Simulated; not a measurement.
# F6AgIn, HSE06: a self-consistent calculation at fixed positions

Program: an electronic-structure code (development build), plane waves with its own PAW datasets. The cell is a known structure type with other elements put in, then strained and with its atoms displaced. It was generated, and needn't be a real material.

## Input

Lengths are in Å, energies in eV and positions fractional. Keys for the starting density, mixing and convergence are left out.

```yaml
crystal:
  lattice:
    - [5.329769, -0.002962, -0.001944]
    - [-2.592792, 4.717226, -0.001588]
    - [0.070199, -2.815089, 5.035389]
  atoms:
    - { symbol: F, position: [0.208169, 0.830547, 0.752065] }
    - { symbol: F, position: [0.707466, 0.115606, 0.21743] }
    - { symbol: F, position: [0.618661, 0.480734, 0.726675] }
    - { symbol: F, position: [0.354376, 0.526419, 0.289818] }
    - { symbol: F, position: [0.903127, 0.17946, 0.782317] }
    - { symbol: F, position: [0.101586, 0.82101, 0.261209] }
    - { symbol: Ag, position: [0.004923, 0.021644, 0.986659] }
    - { symbol: In, position: [0.53375, 0.035996, 0.498709] }
kpoints:
  mp_grid: { grid: [3, 3, 2], shift: [0, 0, 0] }
magnetization:
  spin_polarized: false
scf:
  occupations: { method: fermi_dirac, width: 0.0962 }
hamiltonian:
  pseudopotentials: { kind: paw }
  xc: hse06
basis:
  ecutwfc: 420
```

## Result

The hybrid ran on the mesh above. Its free energy and density were then corrected to a 4×5×4 mesh, by adding the change that a PBE run showed between the two meshes.

- Free energy: -18039.1878 eV per cell, -2254.8985 eV per atom (its zero depends on the PAW datasets)
- Valence electrons: 74
- k-points at the start of the run: 10
- Spin: not polarised

Electrons near each atom are the smooth valence density's integral over a sphere (radii in Å: F 0.96, Ag 1.40, In 1.40). The spheres may overlap, only waves up to 11 Å⁻¹ are summed, and the values aren't ionic charges.

| Atom | Electrons |
|---|---|
| F 1 | 6.63 |
| F 2 | 6.72 |
| F 3 | 6.74 |
| F 4 | 6.71 |
| F 5 | 6.71 |
| F 6 | 6.63 |
| Ag 7 | 17.92 |
| In 8 | 11.55 |

Long-wave Fourier components of the smooth valence density, as its integral over the cell times exp(-iG·r), in electrons:

| h k l | d, Å | Re | Im |
|---|---|---|---|
| 0 0 1 | 5.034 | 5.40 | 1.28 |
| 1 0 0 | 4.522 | 7.50 | 0.63 |
| 1 -1 0 | 4.425 | 0.66 | 1.25 |
| 0 1 -1 | 4.412 | 5.90 | -1.75 |
| 0 1 0 | 4.115 | 23.8 | -2.41 |
| 1 -1 1 | 3.913 | 26.0 | 6.51 |
| 1 0 -1 | 3.879 | 29.0 | -3.21 |
| 1 0 1 | 3.011 | 17.6 | 3.64 |
| 1 -1 -1 | 2.939 | 12.4 | -0.05 |
| 0 1 -2 | 2.856 | 18.5 | -5.92 |
| 1 1 -1 | 2.719 | -0.19 | -9.08 |
| 1 -2 1 | 2.688 | 2.65 | 5.17 |
| 2 -1 0 | 2.664 | 7.12 | -2.13 |
| 0 1 1 | 2.620 | 10.5 | -2.53 |

This state isn't known to be the ground state.
